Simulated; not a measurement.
# NiMn3N, ωPBEh: a self-consistent calculation at fixed positions

Program: an electronic-structure code (development build), plane waves with its own PAW datasets. The cell is a known structure type with other elements put in, then strained and with its atoms displaced. It was generated, and needn't be a real material.

## Input

Lengths are in Å, energies in eV and positions fractional. Keys for the starting density, mixing and convergence are left out.

```yaml
crystal:
  lattice:
    - [3.764679, 0.030474, -0.13378]
    - [0.030474, 3.980531, -0.030144]
    - [-0.13378, -0.030144, 4.039466]
  atoms:
    - { symbol: Ni, position: [0.986929, 0.009422, 0.991535], spin: 2.0 }
    - { symbol: Mn, position: [0.000162, 0.50723, 0.505398], spin: 4.5 }
    - { symbol: Mn, position: [0.497222, 0.999768, 0.508536], spin: 4.5 }
    - { symbol: Mn, position: [0.498088, 0.509813, 0.976517], spin: 4.5 }
    - { symbol: "N", position: [0.515915, 0.503569, 0.504335] }
kpoints:
  mp_grid: { grid: [3, 3, 3], shift: [0, 0, 0] }
magnetization:
  spin_polarized: true
scf:
  occupations: { method: fermi_dirac }
  lower_state_search: full
hamiltonian:
  pseudopotentials: { kind: paw }
  xc: wpbeh
basis:
  ecutwfc: 420
```

## Result

The hybrid ran on the mesh above. Its free energy and density were then corrected to a 5×5×5 mesh, by adding the change that a PBE run showed between the two meshes.

- Free energy: -17919.2956 eV per cell, -3583.8591 eV per atom (its zero depends on the PAW datasets)
- Valence electrons: 68
- k-points at the start of the run: 14
- Spin: collinear
- Total spin moment of the cell: about 4.7 μB

Electrons near each atom are the smooth valence density's integral over a sphere (radii in Å: Ni 1.38, Mn 1.40, N 1.02). The spheres may overlap, only waves up to 11 Å⁻¹ are summed, and the values aren't ionic charges. The spin moments are the program's own, from other spheres that don't overlap.

| Atom | Electrons | Spin moment, μB |
|---|---|---|
| Ni 1 | 17.51 | 0.89 |
| Mn 2 | 15.02 | -3.18 |
| Mn 3 | 14.69 | 3.44 |
| Mn 4 | 14.66 | 3.38 |
| N 5 | 5.28 | -0.07 |

Long-wave Fourier components of the smooth valence density, as the integral over the cell of the density times exp(-iG·r), in electrons:

| h k l | d, Å | Re | Im |
|---|---|---|---|
| 0 0 1 | 4.032 | -0.84 | 3.76 |
| 0 1 0 | 3.980 | -0.68 | 0.49 |
| 1 0 0 | 3.758 | -0.56 | 1.28 |
| 0 1 -1 | 2.853 | 6.63 | -0.04 |
| 1 0 -1 | 2.848 | 6.58 | 1.89 |
| 0 1 1 | 2.812 | 6.45 | -1.38 |
| 1 1 0 | 2.753 | 6.39 | -0.30 |
| 1 -1 0 | 2.712 | 6.21 | 1.71 |
| 1 0 1 | 2.660 | 6.28 | -0.22 |
| 1 1 -1 | 2.340 | 34.9 | -1.28 |
| 1 -1 -1 | 2.293 | 34.4 | 1.78 |
| 1 1 1 | 2.213 | 33.5 | 1.11 |
| 1 -1 1 | 2.210 | 33.1 | 4.04 |
| 0 0 2 | 2.016 | 35.0 | 1.89 |

This state isn't known to be the ground state. The atoms' spin moments are those before the correction to the finer mesh.
